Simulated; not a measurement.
# Si2Rb4O8, PBE: a self-consistent calculation at fixed positions

Program: an electronic-structure code (development build), plane waves with its own PAW datasets. The cell is disordered. It was generated, and needn't be a real material.

## Input

Lengths are in Å, energies in eV and positions fractional. Keys for the starting density, mixing and convergence are left out.

```yaml
crystal:
  lattice:
    - [8.002999, -0.496015, 0.346545]
    - [-0.588515, 6.183642, -0.082378]
    - [-0.024924, -1.140779, 6.579485]
  atoms:
    - { symbol: Si, position: [0.212747, 0.145356, 0.179429] }
    - { symbol: Si, position: [0.23599, 0.473133, 0.571951] }
    - { symbol: Rb, position: [0.619426, 0.234599, 0.291431] }
    - { symbol: Rb, position: [0.292427, 0.008815, 0.694451] }
    - { symbol: O, position: [0.830204, 0.314775, 0.654268] }
    - { symbol: O, position: [0.69083, 0.639124, 0.601708] }
    - { symbol: O, position: [0.6767, 0.972364, 0.876972] }
    - { symbol: O, position: [0.645979, 0.280582, 0.850317] }
    - { symbol: Rb, position: [0.358591, 0.642485, 0.10055] }
    - { symbol: Rb, position: [0.887264, 0.752143, 0.101287] }
    - { symbol: O, position: [0.009368, 0.63962, 0.661807] }
    - { symbol: O, position: [0.502632, 0.443552, 0.695716] }
    - { symbol: O, position: [0.58806, 0.813691, 0.443873] }
    - { symbol: O, position: [0.022223, 0.187358, 0.524387] }
kpoints:
  mp_grid: { grid: [3, 3, 3], shift: [0.5, 0.0, 0.0] }
magnetization:
  spin_polarized: false
scf:
  occupations: { method: gaussian, width: 0.247 }
  lower_state_search: "off"
hamiltonian:
  pseudopotentials: { kind: paw }
  xc: pbe
basis:
  ecutwfc: 420
```

## Result

- Free energy: -18855.0749 eV per cell, -1346.7911 eV per atom (its zero depends on the PAW datasets)
- Energy extrapolated to zero smearing: -18854.8652 eV per cell
- Valence electrons: 92
- k-points at the start of the run: 14
- Spin: not polarised

Electrons near each atom are the smooth valence density's integral over a sphere (radii in Å: Si 1.40, Rb 1.40, O 0.95). The spheres may overlap, only waves up to 11 Å⁻¹ are summed, and the values aren't ionic charges.

| Atom | Electrons |
|---|---|
| Si 1 | 2.75 |
| Si 2 | 2.74 |
| Rb 3 | 7.47 |
| Rb 4 | 7.48 |
| O 5 | 5.14 |
| O 6 | 5.12 |
| O 7 | 5.22 |
| O 8 | 5.19 |
| Rb 9 | 7.48 |
| Rb 10 | 7.44 |
| O 11 | 5.29 |
| O 12 | 5.29 |
| O 13 | 5.29 |
| O 14 | 5.30 |

Long-wave Fourier components of the smooth valence density, as its integral over the cell times exp(-iG·r), in electrons:

| h k l | d, Å | Re | Im |
|---|---|---|---|
| 1 0 0 | 7.925 | -10.3 | 12.8 |
| 0 0 1 | 6.564 | -10.3 | 15.5 |
| 0 1 0 | 6.038 | -3.18 | -0.48 |
| 1 -1 0 | 5.194 | -1.25 | -3.66 |
| 1 0 1 | 5.109 | -6.96 | -0.21 |
| 1 0 -1 | 5.003 | 0.80 | -1.79 |
| 0 1 -1 | 4.898 | -1.38 | 9.66 |
| 1 1 0 | 4.489 | 3.09 | -0.04 |
| 1 -1 1 | 4.450 | 4.32 | -6.12 |
| 0 1 1 | 4.096 | 8.58 | 1.90 |
| 2 0 0 | 3.962 | -1.34 | -7.63 |
| 1 1 -1 | 3.931 | -0.95 | 15.7 |
| 1 -1 -1 | 3.778 | -9.84 | 1.17 |
| 2 -1 0 | 3.568 | 1.41 | -6.82 |

This state isn't known to be the ground state.
